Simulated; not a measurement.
# TbO4BrBi2Cl, PBE: a self-consistent calculation at fixed positions

Program: an electronic-structure code (development build), plane waves with its own PAW datasets. The cell is a crystal's, with a point defect. It was generated, and needn't be a real material.

## Input

Lengths are in Å, energies in eV and positions fractional. Keys for the starting density, mixing and convergence are left out.

```yaml
crystal:
  lattice:
    - [3.976717, 0.04221, 0.104412]
    - [0.04221, 4.0916, -0.053718]
    - [0.246413, -0.126774, 9.576921]
  atoms:
    - { symbol: Tb, position: [0.983184, 0.027793, 0.024941] }
    - { symbol: O, position: [0.521209, 0.910122, 0.849259] }
    - { symbol: O, position: [0.034141, 0.524116, 0.851751] }
    - { symbol: O, position: [0.478018, 0.012793, 0.165258] }
    - { symbol: O, position: [0.002087, 0.465559, 0.161008] }
    - { symbol: Br, position: [0.928654, 0.950814, 0.503812] }
    - { symbol: Bi, position: [0.517899, 0.528, 0.735487] }
    - { symbol: Bi, position: [0.568371, 0.472127, 0.234173] }
    - { symbol: Cl, position: [0.230905, 0.463666, 0.484215] }
kpoints:
  mp_grid: { grid: [5, 5, 2], shift: [0.0, 0.5, 0.0] }
magnetization:
  spin_polarized: false
scf:
  occupations: { method: methfessel_paxton, width: 0.1926 }
  lower_state_search: "off"
hamiltonian:
  pseudopotentials: { kind: paw }
  xc: pbe
total_charge: 1
basis:
  ecutwfc: 420
```

## Result

- Free energy: -40871.6215 eV per cell, -4541.2913 eV per atom (its zero depends on the PAW datasets)
- Energy extrapolated to zero smearing: -40871.6247 eV per cell
- Valence electrons: 86
- k-points at the start of the run: 26
- Spin: not polarised

Electrons near each atom are the smooth valence density's integral over a sphere (radii in Å: Tb 1.40, O 0.95, Br 1.40, Bi 1.40, Cl 1.28). The spheres may overlap, only waves up to 11 Å⁻¹ are summed, and the values aren't ionic charges.

| Atom | Electrons |
|---|---|
| Tb 1 | 16.73 |
| O 2 | 5.68 |
| O 3 | 5.56 |
| O 4 | 5.70 |
| O 5 | 5.85 |
| Br 6 | 6.05 |
| Bi 7 | 12.97 |
| Bi 8 | 13.29 |
| Cl 9 | 6.28 |

Long-wave Fourier components of the smooth valence density, as its integral over the cell times exp(-iG·r), in electrons:

| h k l | d, Å | Re | Im |
|---|---|---|---|
| 0 0 1 | 9.565 | 17.9 | -3.74 |
| 0 0 2 | 4.782 | -5.94 | -7.24 |
| 0 1 0 | 4.090 | -7.27 | -0.19 |
| 1 0 0 | 3.972 | -0.91 | 2.68 |
| 0 1 -1 | 3.798 | 21.0 | 0.69 |
| 1 0 1 | 3.738 | 11.6 | 0.80 |
| 0 1 1 | 3.724 | 5.31 | -3.74 |
| 1 0 -1 | 3.602 | 7.22 | 6.43 |
| 0 0 3 | 3.188 | -14.1 | -4.00 |
| 0 1 -2 | 3.151 | 31.2 | -0.15 |
| 1 0 2 | 3.137 | 32.0 | -5.82 |
| 0 1 2 | 3.067 | 21.0 | -4.15 |
| 1 0 -2 | 2.980 | 26.9 | -3.63 |
| 1 1 0 | 2.881 | 9.62 | -1.35 |

This state isn't known to be the ground state.
